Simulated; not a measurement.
# PrCa, PBE: a self-consistent calculation at fixed positions

Program: an electronic-structure code (development build), plane waves with its own PAW datasets. The cell is a known structure type with other elements put in, at an estimated volume. It was generated, and needn't be a real material.

## Input

Lengths are in Å, energies in eV and positions fractional. Keys for the starting density, mixing and convergence are left out.

```yaml
crystal:
  lattice:
    - [3.979346, 0.0, 0.0]
    - [0.0, 3.979346, 0.0]
    - [0.0, 0.0, 3.979346]
  atoms:
    - { symbol: Pr, position: [0.5, 0.5, 0.5] }
    - { symbol: Ca, position: [0.0, 0.0, 0.0] }
kpoints:
  mp_grid: { grid: [5, 5, 5], shift: [0.5, 0.5, 0.5] }
magnetization:
  spin_polarized: false
scf:
  occupations: { method: fermi_dirac }
  lower_state_search: "off"
hamiltonian:
  pseudopotentials: { kind: paw }
  xc: pbe
basis:
  ecutwfc: 420
```

## Result

- Free energy: -8750.2301 eV per cell, -4375.1150 eV per atom (its zero depends on the PAW datasets)
- Energy extrapolated to zero smearing: -8749.9772 eV per cell
- Valence electrons: 23
- k-points at the start of the run: 10
- Spin: not polarised

Electrons near each atom are the smooth valence density's integral over a sphere (radii in Å: Pr 1.40, Ca 1.40). The spheres may overlap, only waves up to 11 Å⁻¹ are summed, and the values aren't ionic charges.

| Atom | Electrons |
|---|---|
| Pr 1 | 10.47 |
| Ca 2 | 8.55 |

Long-wave Fourier components of the smooth valence density, as its integral over the cell times exp(-iG·r), in electrons:

| h k l | d, Å | Re | Im |
|---|---|---|---|
| 0 0 1 | 3.979 | -0.85 | 0.00 |
| 0 1 0 | 3.979 | -0.85 | 0.00 |
| 1 0 0 | 3.979 | -0.85 | 0.00 |
| 0 1 1 | 2.814 | 10.3 | 0.00 |
| 0 1 -1 | 2.814 | 10.3 | 0.00 |
| 1 0 1 | 2.814 | 10.3 | 0.00 |
| 1 0 -1 | 2.814 | 10.3 | 0.00 |
| 1 1 0 | 2.814 | 10.3 | 0.00 |
| 1 -1 0 | 2.814 | 10.3 | 0.00 |
| 1 1 1 | 2.297 | 0.76 | 0.00 |
| 1 1 -1 | 2.297 | 0.76 | 0.00 |
| 1 -1 1 | 2.297 | 0.76 | 0.00 |
| 1 -1 -1 | 2.297 | 0.76 | 0.00 |
| 0 0 2 | 1.990 | 6.12 | 0.00 |

This state isn't known to be the ground state.
